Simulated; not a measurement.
# As4I6, a composed functional: a self-consistent calculation at fixed positions

Program: an electronic-structure code (development build), plane waves with its own PAW datasets. The cell is a known structure type with other elements put in, at an estimated volume. It was generated, and needn't be a real material.

## Input

Lengths are in Å, energies in eV and positions fractional. Keys for the starting density, mixing and convergence are left out.

```yaml
crystal:
  lattice:
    - [0.0, 4.353068, 0.0]
    - [7.767387, -2.176534, 0.0]
    - [0.958162, 0.0, -10.652017]
  atoms:
    - { symbol: As, position: [0.61211, 0.22422, 0.55831] }
    - { symbol: As, position: [0.38789, 0.77578, 0.44169] }
    - { symbol: As, position: [0.20338, 0.40676, 0.85871] }
    - { symbol: As, position: [0.79662, 0.59324, 0.14129] }
    - { symbol: I, position: [0.02929, 0.05858, 0.71286] }
    - { symbol: I, position: [0.97071, 0.94142, 0.28714] }
    - { symbol: I, position: [0.77848, 0.55696, 0.66021] }
    - { symbol: I, position: [0.22152, 0.44304, 0.33979] }
    - { symbol: I, position: [0.37395, 0.7479, 0.9647] }
    - { symbol: I, position: [0.62605, 0.2521, 0.0353] }
kpoints:
  mp_grid: { grid: [4, 3, 2], shift: [0.5, 0.0, 0.0] }
magnetization:
  spin_polarized: false
scf:
  occupations: { method: gaussian, width: 0.0601 }
  lower_state_search: "off"
hamiltonian:
  pseudopotentials: { kind: paw }
  xc: { exchange: pbe, correlation: none }
basis:
  ecutwfc: 420
```

## Result

- Free energy: -63854.4438 eV per cell, -6385.4444 eV per atom (its zero depends on the PAW datasets)
- Energy extrapolated to zero smearing: -63854.4308 eV per cell
- Valence electrons: 162
- k-points at the start of the run: 12
- Spin: not polarised

Electrons near each atom are the smooth valence density's integral over a sphere (radii in Å: As 1.40, I 1.40). The spheres may overlap, only waves up to 11 Å⁻¹ are summed, and the values aren't ionic charges.

| Atom | Electrons |
|---|---|
| As 1 | 13.59 |
| As 2 | 13.59 |
| As 3 | 13.57 |
| As 4 | 13.57 |
| I 5 | 14.97 |
| I 6 | 14.97 |
| I 7 | 14.97 |
| I 8 | 14.97 |
| I 9 | 14.99 |
| I 10 | 14.99 |

Long-wave Fourier components of the smooth valence density, as its integral over the cell times exp(-iG·r), in electrons:

| h k l | d, Å | Re | Im |
|---|---|---|---|
| 0 0 1 | 10.652 | -1.97 | 0.00 |
| 0 1 0 | 7.736 | -19.1 | 0.00 |
| 0 1 1 | 6.545 | 5.98 | 0.00 |
| 0 1 -1 | 6.009 | -25.8 | 0.00 |
| 0 0 2 | 5.326 | 2.13 | 0.00 |
| 0 1 2 | 4.583 | -14.7 | 0.00 |
| 0 1 -2 | 4.214 | 5.41 | 0.00 |
| 1 0 0 | 4.190 | 0.34 | 0.00 |
| 1 -1 0 | 4.190 | 0.34 | 0.00 |
| 1 0 1 | 3.932 | -4.35 | 0.00 |
| 1 -1 -1 | 3.932 | -4.34 | 0.00 |
| 0 2 0 | 3.868 | -0.85 | 0.00 |
| 1 0 -1 | 3.868 | -3.53 | 0.00 |
| 1 -1 1 | 3.868 | -3.53 | 0.00 |

This state isn't known to be the ground state.
